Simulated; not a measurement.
# I2Fe2Se6, PBEsol: a self-consistent calculation at fixed positions

Program: an electronic-structure code (development build), plane waves with its own PAW datasets. The cell is a known structure type with other elements put in, at an estimated volume. It was generated, and needn't be a real material.

## Input

Lengths are in Å, energies in eV and positions fractional. Keys for the starting density, mixing and convergence are left out.

```yaml
crystal:
  lattice:
    - [4.203372, 0.0, 0.0]
    - [2.101686, -6.505815, 0.0]
    - [0.0, 0.0, -9.716537]
  atoms:
    - { symbol: I, position: [0.75579, 0.48842, 0.75] }
    - { symbol: I, position: [0.24421, 0.51158, 0.25] }
    - { symbol: Fe, position: [0.0, 0.0, 0.0] }
    - { symbol: Fe, position: [0.0, 0.0, 0.5] }
    - { symbol: Se, position: [0.35775, 0.2845, 0.94392] }
    - { symbol: Se, position: [0.64225, 0.7155, 0.44392] }
    - { symbol: Se, position: [0.64225, 0.7155, 0.05608] }
    - { symbol: Se, position: [0.35775, 0.2845, 0.55608] }
    - { symbol: Se, position: [0.08329, 0.83342, 0.75] }
    - { symbol: Se, position: [0.91671, 0.16658, 0.25] }
kpoints:
  mp_grid: { grid: [5, 3, 2], shift: [0.5, 0.0, 0.5] }
magnetization:
  spin_polarized: false
scf:
  occupations: { method: fermi_dirac, width: 0.0516 }
  lower_state_search: "off"
hamiltonian:
  pseudopotentials: { kind: paw }
  xc: pbesol
total_charge: 2
basis:
  ecutwfc: 420
```

## Result

- Free energy: -56315.3289 eV per cell, -5631.5329 eV per atom (its zero depends on the PAW datasets)
- Energy extrapolated to zero smearing: -56315.2531 eV per cell
- Valence electrons: 160
- k-points at the start of the run: 8
- Spin: not polarised

Electrons near each atom are the smooth valence density's integral over a sphere (radii in Å: I 1.40, Fe 1.40, Se 1.40). The spheres may overlap, only waves up to 11 Å⁻¹ are summed, and the values aren't ionic charges.

| Atom | Electrons |
|---|---|
| I 1 | 14.71 |
| I 2 | 14.71 |
| Fe 3 | 14.93 |
| Fe 4 | 14.93 |
| Se 5 | 14.53 |
| Se 6 | 14.53 |
| Se 7 | 14.53 |
| Se 8 | 14.53 |
| Se 9 | 14.56 |
| Se 10 | 14.56 |

Long-wave Fourier components of the smooth valence density, as its integral over the cell times exp(-iG·r), in electrons:

| h k l | d, Å | Re | Im |
|---|---|---|---|
| 0 1 0 | 6.506 | 1.85 | 0.00 |
| 0 1 1 | 5.406 | -3.28 | 0.00 |
| 0 1 -1 | 5.406 | 3.28 | 0.00 |
| 0 0 2 | 4.858 | 14.9 | 0.00 |
| 1 0 0 | 4.000 | 17.0 | 0.00 |
| 1 1 0 | 4.000 | 17.0 | 0.00 |
| 0 1 2 | 3.893 | 29.0 | 0.00 |
| 0 1 -2 | 3.893 | 29.0 | 0.00 |
| 1 0 1 | 3.699 | 1.84 | 0.00 |
| 1 0 -1 | 3.699 | -1.84 | 0.00 |
| 1 1 1 | 3.699 | -1.84 | 0.00 |
| 1 1 -1 | 3.699 | 1.84 | 0.00 |
| 0 2 0 | 3.253 | -7.57 | 0.00 |
| 1 0 2 | 3.088 | -17.6 | 0.00 |

This state isn't known to be the ground state.
